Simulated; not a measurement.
# Li8H8Rh2, r2SCAN: a self-consistent calculation at fixed positions

Program: an electronic-structure code (development build), plane waves with its own PAW datasets. The cell is strained, with displaced atoms. It was generated, and needn't be a real material.

## Input

Lengths are in Å, energies in eV and positions fractional. Keys for the starting density, mixing and convergence are left out.

```yaml
crystal:
  lattice:
    - [0.046944, 6.382415, 4.154362]
    - [3.178495, -3.194579, 2.118545]
    - [3.146011, 3.201808, -2.057346]
  atoms:
    - { symbol: Li, position: [0.127075, 0.300352, 0.489658] }
    - { symbol: Li, position: [0.60893, 0.807404, 0.991685] }
    - { symbol: Li, position: [0.212639, 0.551764, 0.954656] }
    - { symbol: Li, position: [0.749286, 0.141358, 0.468663] }
    - { symbol: Li, position: [0.404348, 0.225742, 0.980757] }
    - { symbol: Li, position: [0.915672, 0.708385, 0.48194] }
    - { symbol: Li, position: [0.340503, 0.928679, 0.453194] }
    - { symbol: Li, position: [0.81889, 0.468963, 0.026463] }
    - { symbol: H, position: [0.148475, 0.943865, 0.218046] }
    - { symbol: H, position: [0.656202, 0.352506, 0.686598] }
    - { symbol: H, position: [0.9926, 0.675942, 0.777668] }
    - { symbol: H, position: [0.502269, 0.160597, 0.275747] }
    - { symbol: H, position: [0.322135, 0.595462, 0.286407] }
    - { symbol: H, position: [0.850017, 0.111479, 0.822066] }
    - { symbol: H, position: [0.453438, 0.768396, 0.765168] }
    - { symbol: H, position: [0.995303, 0.356312, 0.280999] }
    - { symbol: Rh, position: [0.972057, 0.972543, 0.047349], spin: 1.0 }
    - { symbol: Rh, position: [0.491935, 0.499406, 0.469057], spin: -1.0 }
kpoints:
  mp_grid: { grid: [3, 4, 4], shift: [0.5, 0.0, 0.5] }
magnetization:
  spin_polarized: true
scf:
  occupations: { method: gaussian, width: 0.0103 }
hamiltonian:
  pseudopotentials: { kind: paw }
  xc: r2scan
basis:
  ecutwfc: 500
```

## Result

- Free energy: -14604.0813 eV per cell, -811.3378 eV per atom (its zero depends on the PAW datasets)
- Energy extrapolated to zero smearing: -14604.0813 eV per cell
- Valence electrons: 66
- k-points at the start of the run: 24
- Spin: collinear
- Total spin moment of the cell: about -0.3 μB

Electrons near each atom are the smooth valence density's integral over a sphere (radii in Å: Li 1.40, H 0.66, Rh 1.40). The spheres may overlap, only waves up to 11 Å⁻¹ are summed, and the values aren't ionic charges. The spin moments are the program's own, from other spheres that don't overlap.

| Atom | Electrons | Spin moment, μB |
|---|---|---|
| Li 1 | 2.93 | 0.00 |
| Li 2 | 2.79 | 0.00 |
| Li 3 | 2.82 | 0.00 |
| Li 4 | 3.14 | 0.00 |
| Li 5 | 2.76 | 0.00 |
| Li 6 | 2.88 | 0.00 |
| Li 7 | 3.07 | 0.00 |
| Li 8 | 3.03 | 0.00 |
| H 9 | 0.65 | 0.00 |
| H 10 | 0.65 | -0.01 |
| H 11 | 0.68 | 0.00 |
| H 12 | 0.70 | 0.00 |
| H 13 | 0.66 | -0.01 |
| H 14 | 0.63 | 0.00 |
| H 15 | 0.68 | 0.00 |
| H 16 | 0.66 | 0.00 |
| Rh 17 | 16.26 | 0.03 |
| Rh 18 | 16.24 | -0.23 |

Long-wave Fourier components of the smooth valence density, as its integral over the cell times exp(-iG·r), in electrons:

| h k l | d, Å | Re | Im |
|---|---|---|---|
| 1 0 0 | 6.967 | 0.17 | 1.59 |
| 0 1 0 | 4.724 | -1.43 | 1.52 |
| 0 0 1 | 4.655 | -0.45 | -7.80 |
| 1 0 1 | 4.500 | 21.7 | 1.50 |
| 1 -1 0 | 4.489 | 22.8 | 0.93 |
| 1 -1 1 | 3.798 | 0.27 | -5.83 |
| 1 1 0 | 3.509 | 19.7 | 5.21 |
| 0 1 -1 | 3.494 | 19.5 | 5.47 |
| 2 0 0 | 3.483 | 20.9 | 7.91 |
| 1 0 -1 | 3.448 | 20.3 | 4.31 |
| 2 0 1 | 3.265 | 0.85 | -2.95 |
| 2 -1 0 | 3.234 | 1.46 | -0.24 |
| 2 -1 1 | 3.195 | 18.8 | 1.63 |
| 0 1 1 | 3.162 | 17.5 | 1.06 |

This state isn't known to be the ground state.
